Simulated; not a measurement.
# Ta2La3N6C, PBE with spin-orbit coupling: a self-consistent calculation at fixed positions

Program: an electronic-structure code (development build), plane waves with its own PAW datasets. The cell is a crystal's, with a point defect. It was generated, and needn't be a real material.

## Input

Lengths are in Å, energies in eV and positions fractional. Keys for the starting density, mixing and convergence are left out.

```yaml
crystal:
  lattice:
    - [0.001808, 4.066945, -0.014908]
    - [4.083232, 0.001808, -0.000389]
    - [2.043498, 2.071854, -10.201242]
  atoms:
    - { symbol: Ta, position: [0.391662, 0.400984, 0.199482] }
    - { symbol: Ta, position: [0.60627, 0.598794, 0.798506] }
    - { symbol: La, position: [0.980292, 0.01478, 0.000794] }
    - { symbol: La, position: [0.814514, 0.813603, 0.36617] }
    - { symbol: La, position: [0.180183, 0.198807, 0.633817] }
    - { symbol: "N", position: [0.305795, 0.289479, 0.395064] }
    - { symbol: "N", position: [0.691032, 0.707537, 0.599645] }
    - { symbol: "N", position: [0.907253, 0.407917, 0.172819] }
    - { symbol: "N", position: [0.402796, 0.909573, 0.169228] }
    - { symbol: "N", position: [0.083235, 0.567416, 0.83255] }
    - { symbol: "N", position: [0.565008, 0.077607, 0.830145] }
    - { symbol: C, position: [0.366084, 0.53885, 0.00342] }
kpoints:
  mp_grid: { grid: [5, 5, 2], shift: [0.5, 0.0, 0.5] }
magnetization:
  noncollinear: true
  spin_orbit: true
scf:
  occupations: { method: fermi_dirac, width: 0.0957 }
hamiltonian:
  pseudopotentials: { kind: paw_fr }
  xc: pbe
total_charge: -1
basis:
  ecutwfc: 420
```

## Result

- Free energy: -41226.2375 eV per cell, -3435.5198 eV per atom (its zero depends on the PAW datasets)
- Energy extrapolated to zero smearing: -41226.1431 eV per cell
- Valence electrons: 94
- k-points at the start of the run: 25
- Spin: spinor wavefunctions, with every site's spin moment under 0.01 μB

Electrons near each atom are the smooth valence density's integral over a sphere (radii in Å: Ta 1.40, La 1.40, N 1.02, C 1.06). The spheres may overlap, only waves up to 11 Å⁻¹ are summed, and the values aren't ionic charges.

| Atom | Electrons |
|---|---|
| Ta 1 | 12.10 |
| Ta 2 | 11.96 |
| La 3 | 8.39 |
| La 4 | 8.31 |
| La 5 | 8.29 |
| N 6 | 4.87 |
| N 7 | 4.86 |
| N 8 | 4.97 |
| N 9 | 4.97 |
| N 10 | 4.96 |
| N 11 | 4.96 |
| C 12 | 3.78 |

Long-wave Fourier components of the smooth valence density, as its integral over the cell times exp(-iG·r), in electrons:

| h k l | d, Å | Re | Im |
|---|---|---|---|
| 0 0 1 | 10.193 | 9.62 | -0.29 |
| 0 0 2 | 5.097 | -13.9 | -0.20 |
| 0 1 1 | 4.004 | -8.09 | -0.31 |
| 0 1 0 | 4.004 | -8.79 | -0.30 |
| 1 0 1 | 3.994 | -7.64 | -2.30 |
| 1 0 0 | 3.983 | -7.64 | -2.07 |
| 1 0 2 | 3.501 | 4.04 | -1.20 |
| 0 1 2 | 3.500 | 4.44 | 1.03 |
| 0 1 -1 | 3.500 | 3.48 | 0.47 |
| 1 0 -1 | 3.478 | 5.17 | -1.70 |
| 0 0 3 | 3.398 | -8.92 | -0.01 |
| 1 0 3 | 2.890 | 14.4 | -0.43 |
| 0 1 3 | 2.885 | 13.6 | -0.20 |
| 0 1 -2 | 2.885 | 13.8 | 0.34 |

This state isn't known to be the ground state.
